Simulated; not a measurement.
# Y2S4, a composed functional: a self-consistent calculation at fixed positions

Program: an electronic-structure code (development build), plane waves with its own PAW datasets. The system is an isolated atom, molecule or cluster in a periodic box.

## Input

Lengths are in Å, energies in eV and positions fractional. Keys for the starting density, mixing and convergence are left out.

```yaml
crystal:
  lattice:
    - [14.568506, 0.0, 0.0]
    - [0.0, 11.44396, 0.0]
    - [0.0, 0.0, 12.816208]
  atoms:
    - { symbol: "Y", position: [0.526998505, 0.575863321, 0.515969542], spin: 0.3333 }
    - { symbol: S, position: [0.589919694, 0.638358528, 0.339326205], spin: 0.3333 }
    - { symbol: S, position: [0.361361376, 0.623228327, 0.481580955], spin: 0.3333 }
    - { symbol: S, position: [0.516250897, 0.361641472, 0.468902095], spin: 0.3333 }
    - { symbol: S, position: [0.703310415, 0.554890338, 0.576739227], spin: 0.3333 }
    - { symbol: "Y", position: [0.296689585, 0.563816037, 0.660673795], spin: 0.3333 }
kpoints:
  mp_grid: { grid: [1, 1, 1], shift: [0, 0, 0] }
magnetization:
  spin_polarized: true
scf:
  occupations: { method: fermi_dirac }
hamiltonian:
  pseudopotentials: { kind: paw }
  xc: { exchange: pbesol, correlation: pbesol, exx: { coeff: 0.114 } }
basis:
  ecutwfc: 420
```

## Result

- Free energy: -11152.3158 eV per cell, -1858.7193 eV per atom (its zero depends on the PAW datasets)
- Valence electrons: 46
- k-points at the start of the run: 1
- Spin: collinear
- Total spin moment of the cell: about 2.0 μB

Electrons near each atom are the smooth valence density's integral over a sphere (radii in Å: Y 1.40, S 1.32). The spheres may overlap, only waves up to 11 Å⁻¹ are summed, and the values aren't ionic charges. The spin moments are the program's own, from other spheres that don't overlap.

| Atom | Electrons | Spin moment, μB |
|---|---|---|
| Y 1 | 9.03 | -0.06 |
| S 2 | 5.00 | 0.72 |
| S 3 | 5.26 | 0.04 |
| S 4 | 5.03 | 0.60 |
| S 5 | 4.95 | 0.85 |
| Y 6 | 8.71 | -0.21 |

Long-wave Fourier components of the smooth valence density, as its integral over the cell times exp(-iG·r), in electrons:

| h k l | d, Å | Re | Im |
|---|---|---|---|
| 1 0 0 | 14.569 | -29.7 | -2.74 |
| 0 0 1 | 12.816 | -35.7 | 5.06 |
| 0 1 0 | 11.444 | -35.2 | 14.4 |
| 1 0 1 | 9.623 | 31.4 | 2.19 |
| 1 0 -1 | 9.623 | 17.4 | -0.93 |
| 1 1 0 | 8.999 | 24.0 | -5.34 |
| 1 -1 0 | 8.999 | 19.7 | 10.2 |
| 0 1 1 | 8.536 | 26.1 | -16.1 |
| 0 1 -1 | 8.536 | 28.3 | -3.72 |
| 1 1 1 | 7.365 | -26.2 | 8.61 |
| 1 1 -1 | 7.365 | -13.5 | 1.59 |
| 1 -1 1 | 7.365 | -20.9 | -8.89 |
| 1 -1 -1 | 7.365 | -11.8 | -2.20 |
| 2 0 0 | 7.284 | 3.42 | -1.48 |

This state isn't known to be the ground state.
